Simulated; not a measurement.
# Ni4H4Sn4Ce4, a composed functional: a self-consistent calculation at fixed positions

Program: an electronic-structure code (development build), plane waves with its own PAW datasets. The cell is a crystal's, with a point defect. It was generated, and needn't be a real material.

## Input

Lengths are in Å, energies in eV and positions fractional. Keys for the starting density, mixing and convergence are left out.

```yaml
crystal:
  lattice:
    - [7.215271, 0.120539, -0.015856]
    - [0.140657, 8.273002, -0.309078]
    - [-0.009635, -0.160943, 4.384269]
  atoms:
    - { symbol: Ni, position: [0.790928, 0.903976, 0.236659] }
    - { symbol: Ni, position: [0.215672, 0.101104, 0.736441] }
    - { symbol: Ni, position: [0.702575, 0.394545, 0.735936] }
    - { symbol: Ni, position: [0.288128, 0.605079, 0.228927] }
    - { symbol: H, position: [0.431907, 0.078179, 0.766857] }
    - { symbol: H, position: [0.563614, 0.926824, 0.272951] }
    - { symbol: H, position: [0.071125, 0.574932, 0.273037] }
    - { symbol: Sn, position: [0.933564, 0.427334, 0.769276] }
    - { symbol: Sn, position: [0.673987, 0.567296, 0.264611] }
    - { symbol: Sn, position: [0.33142, 0.431055, 0.763439] }
    - { symbol: H, position: [0.828377, 0.07337, 0.76014] }
    - { symbol: Sn, position: [0.173716, 0.928091, 0.255002] }
    - { symbol: Ce, position: [0.009848, 0.307283, 0.20841] }
    - { symbol: Ce, position: [0.981318, 0.691474, 0.715521] }
    - { symbol: Ce, position: [0.492756, 0.802989, 0.704264] }
    - { symbol: Ce, position: [0.509264, 0.194868, 0.194495] }
kpoints:
  mp_grid: { grid: [3, 2, 4], shift: [0.5, 0.5, 0.0] }
magnetization:
  spin_polarized: false
scf:
  occupations: { method: fermi_dirac }
  lower_state_search: "off"
hamiltonian:
  pseudopotentials: { kind: paw }
  xc: { exchange: { pbe: 0.83, rpw86: 0.17 }, correlation: pbe }
basis:
  ecutwfc: 420
```

## Result

- Free energy: -73901.2969 eV per cell, -4618.8311 eV per atom (its zero depends on the PAW datasets)
- Energy extrapolated to zero smearing: -73900.9717 eV per cell
- Valence electrons: 180
- k-points at the start of the run: 12
- Spin: not polarised

Electrons near each atom are the smooth valence density's integral over a sphere (radii in Å: Ni 1.38, H 0.66, Sn 1.40, Ce 1.40). The spheres may overlap, only waves up to 11 Å⁻¹ are summed, and the values aren't ionic charges.

| Atom | Electrons |
|---|---|
| Ni 1 | 17.47 |
| Ni 2 | 17.74 |
| Ni 3 | 19.53 |
| Ni 4 | 17.80 |
| H 5 | 0.74 |
| H 6 | 0.70 |
| H 7 | 0.70 |
| Sn 8 | 15.38 |
| Sn 9 | 12.49 |
| Sn 10 | 12.48 |
| H 11 | 0.49 |
| Sn 12 | 12.41 |
| Ce 13 | 9.88 |
| Ce 14 | 9.80 |
| Ce 15 | 9.38 |
| Ce 16 | 9.36 |

Long-wave Fourier components of the smooth valence density, as the integral over the cell of the density times exp(-iG·r), in electrons:

| h k l | d, Å | Re | Im |
|---|---|---|---|
| 0 1 0 | 8.253 | -21.3 | -0.67 |
| 1 0 0 | 7.212 | 3.89 | -5.23 |
| 1 1 0 | 5.523 | 3.20 | -13.7 |
| 1 -1 0 | 5.343 | 6.05 | -11.2 |
| 0 0 1 | 4.375 | 2.16 | 0.32 |
| 0 2 0 | 4.126 | 24.4 | 14.5 |
| 0 1 -1 | 3.989 | -32.3 | 11.9 |
| 0 1 1 | 3.752 | 29.3 | -20.9 |
| 1 0 -1 | 3.745 | -3.04 | -3.73 |
| 1 0 1 | 3.736 | 4.61 | 0.59 |
| 1 2 0 | 3.634 | -35.1 | 6.98 |
| 2 0 0 | 3.606 | -36.1 | -0.08 |
| 1 -2 0 | 3.531 | 40.4 | -10.7 |
| 1 1 -1 | 3.519 | -28.2 | 18.9 |

This state isn't known to be the ground state. Spin polarisation was switched off, and a magnetic state may lie much lower.
